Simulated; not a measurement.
# Ca2Mg4Sb4, PBE: a self-consistent calculation at fixed positions

Program: an electronic-structure code (development build), plane waves with its own PAW datasets. The cell is strained, with displaced atoms. It was generated, and needn't be a real material.

## Input

Lengths are in Å, energies in eV and positions fractional. Keys for the starting density, mixing and convergence are left out.

```yaml
crystal:
  lattice:
    - [6.959182, 4.033622, 0.00952]
    - [-2.316296, 4.027677, -0.004917]
    - [4.649481, 0.000516, 7.556387]
  atoms:
    - { symbol: Ca, position: [0.994794, 0.003503, 0.994637] }
    - { symbol: Ca, position: [0.504253, 0.477601, 0.998885] }
    - { symbol: Mg, position: [0.351472, 0.307402, 0.622054] }
    - { symbol: Mg, position: [0.849409, 0.816965, 0.630273] }
    - { symbol: Mg, position: [0.153381, 0.176521, 0.365129] }
    - { symbol: Mg, position: [0.648625, 0.684892, 0.381107] }
    - { symbol: Sb, position: [0.042856, 0.630305, 0.250098] }
    - { symbol: Sb, position: [0.540225, 0.119524, 0.243015] }
    - { symbol: Sb, position: [0.449827, 0.882257, 0.755994] }
    - { symbol: Sb, position: [0.956413, 0.378959, 0.758513] }
kpoints:
  mp_grid: { grid: [3, 4, 3], shift: [0.0, 0.0, 0.0] }
magnetization:
  spin_polarized: false
scf:
  occupations: { method: fermi_dirac }
  lower_state_search: "off"
hamiltonian:
  pseudopotentials: { kind: paw }
  xc: pbe
basis:
  ecutwfc: 420
```

## Result

- Free energy: -37273.9813 eV per cell, -3727.3981 eV per atom (its zero depends on the PAW datasets)
- Energy extrapolated to zero smearing: -37273.9806 eV per cell
- Valence electrons: 120
- k-points at the start of the run: 19
- Spin: not polarised

Electrons near each atom are the smooth valence density's integral over a sphere (radii in Å: Ca 1.40, Mg 1.40, Sb 1.40). The spheres may overlap, only waves up to 11 Å⁻¹ are summed, and the values aren't ionic charges.

| Atom | Electrons |
|---|---|
| Ca 1 | 8.38 |
| Ca 2 | 8.38 |
| Mg 3 | 8.92 |
| Mg 4 | 8.90 |
| Mg 5 | 8.92 |
| Mg 6 | 8.90 |
| Sb 7 | 13.29 |
| Sb 8 | 13.29 |
| Sb 9 | 13.28 |
| Sb 10 | 13.29 |

Long-wave Fourier components of the smooth valence density, as the integral over the cell of the density times exp(-iG·r), in electrons:

| h k l | d, Å | Re | Im |
|---|---|---|---|
| 0 0 1 | 7.549 | -6.40 | 0.29 |
| 1 0 1 | 7.106 | -0.22 | 0.85 |
| 1 0 0 | 7.092 | -0.21 | -0.33 |
| 0 1 -1 | 4.443 | -0.14 | -1.66 |
| 0 1 0 | 4.438 | 1.63 | -0.81 |
| 1 0 2 | 4.271 | -1.20 | 3.33 |
| 1 0 -1 | 4.262 | 0.99 | 0.13 |
| 1 1 0 | 4.029 | -24.6 | 0.57 |
| 2 0 1 | 4.022 | -22.9 | -0.03 |
| 1 -1 1 | 4.017 | -25.3 | -0.56 |
| 0 0 2 | 3.775 | -29.7 | 1.50 |
| 1 1 -1 | 3.555 | 6.09 | 0.58 |
| 1 1 1 | 3.554 | 39.2 | 0.42 |
| 2 0 2 | 3.553 | 5.60 | 0.12 |

This state isn't known to be the ground state.
